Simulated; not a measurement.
# Mg4Pt2Si2, r2SCAN: a self-consistent calculation at fixed positions

Program: an electronic-structure code (development build), plane waves with its own PAW datasets. The cell is strained, with displaced atoms. It was generated, and needn't be a real material.

## Input

Lengths are in Å, energies in eV and positions fractional. Keys for the starting density, mixing and convergence are left out.

```yaml
crystal:
  lattice:
    - [2.093898, 3.780292, 0.024919]
    - [-2.162393, 3.819837, 0.008359]
    - [0.033253, 0.03858, 8.697032]
  atoms:
    - { symbol: Mg, position: [0.315606, 0.360699, 0.576554] }
    - { symbol: Mg, position: [0.64602, 0.701232, 0.076315] }
    - { symbol: Mg, position: [0.339857, 0.303343, 0.912732] }
    - { symbol: Mg, position: [0.661197, 0.649915, 0.403498] }
    - { symbol: Pt, position: [0.306722, 0.368337, 0.263315] }
    - { symbol: Pt, position: [0.663607, 0.660436, 0.766126] }
    - { symbol: Si, position: [0.021899, 0.98702, 0.238781] }
    - { symbol: Si, position: [0.009277, 0.995654, 0.764023] }
kpoints:
  mp_grid: { grid: [5, 5, 2], shift: [0.5, 0.5, 0.5] }
magnetization:
  spin_polarized: false
scf:
  occupations: { method: fermi_dirac }
  lower_state_search: "off"
hamiltonian:
  pseudopotentials: { kind: paw }
  xc: r2scan
basis:
  ecutwfc: 500
```

## Result

- Free energy: -34062.1239 eV per cell, -4257.7655 eV per atom (its zero depends on the PAW datasets)
- Energy extrapolated to zero smearing: -34062.0940 eV per cell
- Valence electrons: 84
- k-points at the start of the run: 25
- Spin: not polarised

Electrons near each atom are the smooth valence density's integral over a sphere (radii in Å: Mg 1.40, Pt 1.40, Si 1.40). The spheres may overlap, only waves up to 11 Å⁻¹ are summed, and the values aren't ionic charges.

| Atom | Electrons |
|---|---|
| Mg 1 | 8.98 |
| Mg 2 | 9.07 |
| Mg 3 | 9.10 |
| Mg 4 | 9.09 |
| Pt 5 | 17.23 |
| Pt 6 | 17.21 |
| Si 7 | 3.48 |
| Si 8 | 3.44 |

Long-wave Fourier components of the smooth valence density, as the integral over the cell of the density times exp(-iG·r), in electrons:

| h k l | d, Å | Re | Im |
|---|---|---|---|
| 0 0 1 | 8.697 | 1.15 | -0.48 |
| 0 0 2 | 4.348 | -16.1 | 6.87 |
| 1 1 0 | 3.800 | -24.0 | -0.74 |
| 0 1 0 | 3.742 | -26.7 | 2.02 |
| 1 0 0 | 3.684 | -23.7 | -2.30 |
| 1 1 1 | 3.493 | 6.48 | -3.10 |
| 1 1 -1 | 3.470 | -11.2 | -2.41 |
| 0 1 -1 | 3.441 | 10.1 | 0.42 |
| 0 1 1 | 3.434 | -1.92 | 4.08 |
| 1 0 1 | 3.406 | -10.6 | 1.60 |
| 1 0 -1 | 3.379 | 7.29 | 3.87 |
| 0 0 3 | 2.899 | 0.27 | 0.36 |
| 1 1 2 | 2.874 | 2.46 | -1.64 |
| 1 1 -2 | 2.849 | -1.45 | 2.75 |

This state isn't known to be the ground state.
